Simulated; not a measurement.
# P2Li2S8Zn2, r2SCAN: a self-consistent calculation at fixed positions

Program: an electronic-structure code (development build), plane waves with its own PAW datasets. The cell is a slab in vacuum. It was generated, and needn't be a real material.

## Input

Lengths are in Å, energies in eV and positions fractional. Keys for the starting density, mixing and convergence are left out.

```yaml
crystal:
  lattice:
    - [5.803809, 0.0, 0.0]
    - [2.89521, 5.391941, 0.0]
    - [0.0, 0.0, 19.892116]
  atoms:
    - { symbol: P, position: [0.953356, 0.963682, 0.205927] }
    - { symbol: P, position: [0.715333, 0.548649, 0.447677] }
    - { symbol: Li, position: [0.347666, 0.214501, 0.140816] }
    - { symbol: Li, position: [0.053288, 0.897913, 0.386519] }
    - { symbol: S, position: [0.761737, 0.950039, 0.110703] }
    - { symbol: S, position: [0.479964, 0.506181, 0.370122] }
    - { symbol: S, position: [0.104677, 0.258141, 0.034738] }
    - { symbol: S, position: [0.809364, 0.839556, 0.276194] }
    - { symbol: S, position: [0.111268, 0.226329, 0.224266] }
    - { symbol: S, position: [0.828303, 0.763063, 0.47707] }
    - { symbol: S, position: [0.338578, 0.656668, 0.176787] }
    - { symbol: S, position: [0.066593, 0.230374, 0.405914] }
    - { symbol: Zn, position: [0.988228, 0.996806, 0.017911] }
    - { symbol: Zn, position: [0.665327, 0.582536, 0.265527] }
kpoints:
  mp_grid: { grid: [4, 4, 1], shift: [0.5, 0.5, 0.0] }
magnetization:
  spin_polarized: false
scf:
  occupations: { method: fermi_dirac }
  lower_state_search: "off"
hamiltonian:
  pseudopotentials: { kind: paw }
  xc: r2scan
basis:
  ecutwfc: 500
```

## Result

- Free energy: -15828.8374 eV per cell, -1130.6312 eV per atom (its zero depends on the PAW datasets)
- Energy extrapolated to zero smearing: -15828.7443 eV per cell
- Valence electrons: 88
- k-points at the start of the run: 8
- Spin: not polarised

Electrons near each atom are the smooth valence density's integral over a sphere (radii in Å: P 1.39, Li 1.40, S 1.32, Zn 1.40). The spheres may overlap, only waves up to 11 Å⁻¹ are summed, and the values aren't ionic charges.

| Atom | Electrons |
|---|---|
| P 1 | 5.08 |
| P 2 | 5.19 |
| Li 3 | 3.11 |
| Li 4 | 2.94 |
| S 5 | 5.32 |
| S 6 | 5.29 |
| S 7 | 5.32 |
| S 8 | 5.68 |
| S 9 | 5.27 |
| S 10 | 5.60 |
| S 11 | 5.30 |
| S 12 | 5.28 |
| Zn 13 | 11.30 |
| Zn 14 | 11.31 |

Long-wave Fourier components of the smooth valence density, as its integral over the cell times exp(-iG·r), in electrons:

| h k l | d, Å | Re | Im |
|---|---|---|---|
| 0 0 1 | 19.892 | 5.12 | -54.0 |
| 0 0 2 | 9.946 | -1.16 | 0.05 |
| 0 0 3 | 6.631 | 4.39 | -5.39 |
| 0 1 0 | 5.392 | 4.82 | 6.07 |
| 0 1 1 | 5.204 | 24.0 | -4.12 |
| 0 1 -1 | 5.204 | 11.6 | -11.0 |
| 1 0 0 | 5.113 | 16.8 | 11.7 |
| 1 1 0 | 5.108 | 7.48 | -10.4 |
| 0 0 4 | 4.973 | 17.1 | 3.50 |
| 1 0 1 | 4.952 | 18.0 | -9.93 |
| 1 0 -1 | 4.952 | 2.09 | -5.23 |
| 1 1 1 | 4.947 | -0.18 | 1.52 |
| 1 1 -1 | 4.947 | 16.4 | 8.33 |
| 0 1 2 | 4.740 | 11.4 | -18.3 |

This state isn't known to be the ground state.
